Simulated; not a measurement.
# S8CuFeBa4, PBEsol: a self-consistent calculation at fixed positions

Program: an electronic-structure code (development build), plane waves with its own PAW datasets. The cell is disordered. It was generated, and needn't be a real material.

## Input

Lengths are in Å, energies in eV and positions fractional. Keys for the starting density, mixing and convergence are left out.

```yaml
crystal:
  lattice:
    - [8.565662, -0.113201, -0.230381]
    - [-1.037893, 5.93981, -0.332638]
    - [1.109525, 1.935395, 7.070747]
  atoms:
    - { symbol: S, position: [0.434466, 0.890086, 0.710941] }
    - { symbol: S, position: [0.324929, 0.657005, 0.498309] }
    - { symbol: S, position: [0.133631, 0.595268, 0.271121] }
    - { symbol: S, position: [0.675839, 0.714185, 0.044791] }
    - { symbol: S, position: [0.732317, 0.21995, 0.356895] }
    - { symbol: S, position: [0.89679, 0.528688, 0.113912] }
    - { symbol: S, position: [0.414719, 0.505728, 0.218561] }
    - { symbol: S, position: [0.416687, 0.477957, 0.810227] }
    - { symbol: Cu, position: [0.842514, 0.237184, 0.718969] }
    - { symbol: Fe, position: [0.127448, 0.629268, 0.822197] }
    - { symbol: Ba, position: [0.755524, 0.742565, 0.586899] }
    - { symbol: Ba, position: [0.433625, 0.036129, 0.09604] }
    - { symbol: Ba, position: [0.990152, 0.057012, 0.095794] }
    - { symbol: Ba, position: [0.181064, 0.128532, 0.528428] }
kpoints:
  mp_grid: { grid: [2, 3, 3], shift: [0.5, 0.0, 0.0] }
magnetization:
  spin_polarized: false
scf:
  occupations: { method: cold, width: 0.0259 }
  lower_state_search: "off"
hamiltonian:
  pseudopotentials: { kind: paw }
  xc: pbesol
basis:
  ecutwfc: 420
```

## Result

- Free energy: -41570.3939 eV per cell, -2969.3139 eV per atom (its zero depends on the PAW datasets)
- Energy extrapolated to zero smearing: -41570.3927 eV per cell
- Valence electrons: 123
- k-points at the start of the run: 9
- Spin: not polarised

Electrons near each atom are the smooth valence density's integral over a sphere (radii in Å: S 1.32, Cu 1.40, Fe 1.40, Ba 1.40). The spheres may overlap, only waves up to 11 Å⁻¹ are summed, and the values aren't ionic charges.

| Atom | Electrons |
|---|---|
| S 1 | 5.21 |
| S 2 | 5.22 |
| S 3 | 5.17 |
| S 4 | 5.17 |
| S 5 | 5.15 |
| S 6 | 5.20 |
| S 7 | 5.19 |
| S 8 | 5.14 |
| Cu 9 | 18.13 |
| Fe 10 | 15.08 |
| Ba 11 | 7.35 |
| Ba 12 | 7.37 |
| Ba 13 | 7.39 |
| Ba 14 | 7.38 |

Long-wave Fourier components of the smooth valence density, as its integral over the cell times exp(-iG·r), in electrons:

| h k l | d, Å | Re | Im |
|---|---|---|---|
| 1 0 0 | 8.318 | 13.2 | -0.69 |
| 0 0 1 | 7.203 | 3.05 | 18.4 |
| 1 0 1 | 5.930 | -2.45 | 8.22 |
| 0 1 0 | 5.810 | -7.77 | 0.92 |
| 1 -1 0 | 5.315 | -20.5 | 15.3 |
| 1 0 -1 | 5.063 | 5.46 | -12.3 |
| 0 1 1 | 5.059 | -1.87 | 2.76 |
| 1 -1 -1 | 4.466 | 7.63 | 11.9 |
| 1 1 0 | 4.354 | 12.8 | -0.28 |
| 1 1 1 | 4.191 | -4.18 | 16.8 |
| 2 0 0 | 4.159 | -8.00 | 11.4 |
| 0 1 -1 | 4.127 | -6.21 | 10.2 |
| 1 -1 1 | 4.110 | -13.1 | -22.0 |
| 2 0 1 | 3.877 | 13.8 | -11.1 |

This state isn't known to be the ground state.
